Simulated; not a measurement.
# Sc3Ag3Sn3, r2SCAN: a self-consistent calculation at fixed positions

Program: an electronic-structure code (development build), plane waves with its own PAW datasets. The cell is a slab in vacuum. It was generated, and needn't be a real material.

## Input

Lengths are in Å, energies in eV and positions fractional. Keys for the starting density, mixing and convergence are left out.

```yaml
crystal:
  lattice:
    - [6.86944, 0.0, 0.0]
    - [-0.006228, -4.183368, 0.0]
    - [0.0, 0.0, 21.829126]
  atoms:
    - { symbol: Sc, position: [0.834452, 0.546644, 0.51590459] }
    - { symbol: Sc, position: [0.494137, 0.502791, 0.3971135] }
    - { symbol: Sc, position: [0.335467, 0.500109, 0.56002527] }
    - { symbol: Ag, position: [0.695324, 0.975837, 0.61061199] }
    - { symbol: Ag, position: [0.807366, 0.962894, 0.39914095] }
    - { symbol: Ag, position: [0.190489, 0.001091, 0.45244122] }
    - { symbol: Sn, position: [0.074524, 0.961523, 0.56940018] }
    - { symbol: Sn, position: [0.57882, 0.918053, 0.48328771] }
    - { symbol: Sn, position: [0.062617, 0.540918, 0.38938801] }
kpoints:
  mp_grid: { grid: [3, 4, 1], shift: [0.5, 0.0, 0.0] }
magnetization:
  spin_polarized: false
scf:
  occupations: { method: fermi_dirac }
  lower_state_search: "off"
hamiltonian:
  pseudopotentials: { kind: paw }
  xc: r2scan
efield:
  axis: 3
  dipole_correction: true
basis:
  ecutwfc: 500
```

## Result

- Free energy: -47346.7186 eV per cell, -5260.7465 eV per atom (its zero depends on the PAW datasets)
- Energy extrapolated to zero smearing: -47346.6273 eV per cell
- Valence electrons: 132
- k-points at the start of the run: 7
- Spin: not polarised

Electrons near each atom are the smooth valence density's integral over a sphere (radii in Å: Sc 1.40, Ag 1.40, Sn 1.40). The spheres may overlap, only waves up to 11 Å⁻¹ are summed, and the values aren't ionic charges.

| Atom | Electrons |
|---|---|
| Sc 1 | 9.68 |
| Sc 2 | 9.43 |
| Sc 3 | 9.43 |
| Ag 4 | 18.01 |
| Ag 5 | 18.35 |
| Ag 6 | 18.30 |
| Sn 7 | 12.55 |
| Sn 8 | 12.76 |
| Sn 9 | 12.43 |

Long-wave Fourier components of the smooth valence density, as its integral over the cell times exp(-iG·r), in electrons:

| h k l | d, Å | Re | Im |
|---|---|---|---|
| 0 0 1 | 21.829 | -114 | -10.5 |
| 0 0 2 | 10.915 | 68.6 | 16.3 |
| 0 0 3 | 7.276 | -15.7 | -15.1 |
| 1 0 0 | 6.869 | 8.91 | 11.7 |
| 1 0 1 | 6.553 | -10.9 | -14.0 |
| 1 0 -1 | 6.553 | -3.53 | -1.24 |
| 1 0 2 | 5.814 | 8.04 | 6.48 |
| 1 0 -2 | 5.814 | -2.23 | -10.9 |
| 0 0 4 | 5.457 | -24.0 | 8.80 |
| 1 0 3 | 4.995 | -1.51 | 6.31 |
| 1 0 -3 | 4.995 | 5.96 | 17.4 |
| 0 0 5 | 4.366 | 39.3 | -0.96 |
| 1 0 4 | 4.273 | -5.52 | -16.6 |
| 1 0 -4 | 4.273 | -7.36 | -13.8 |

This state isn't known to be the ground state.
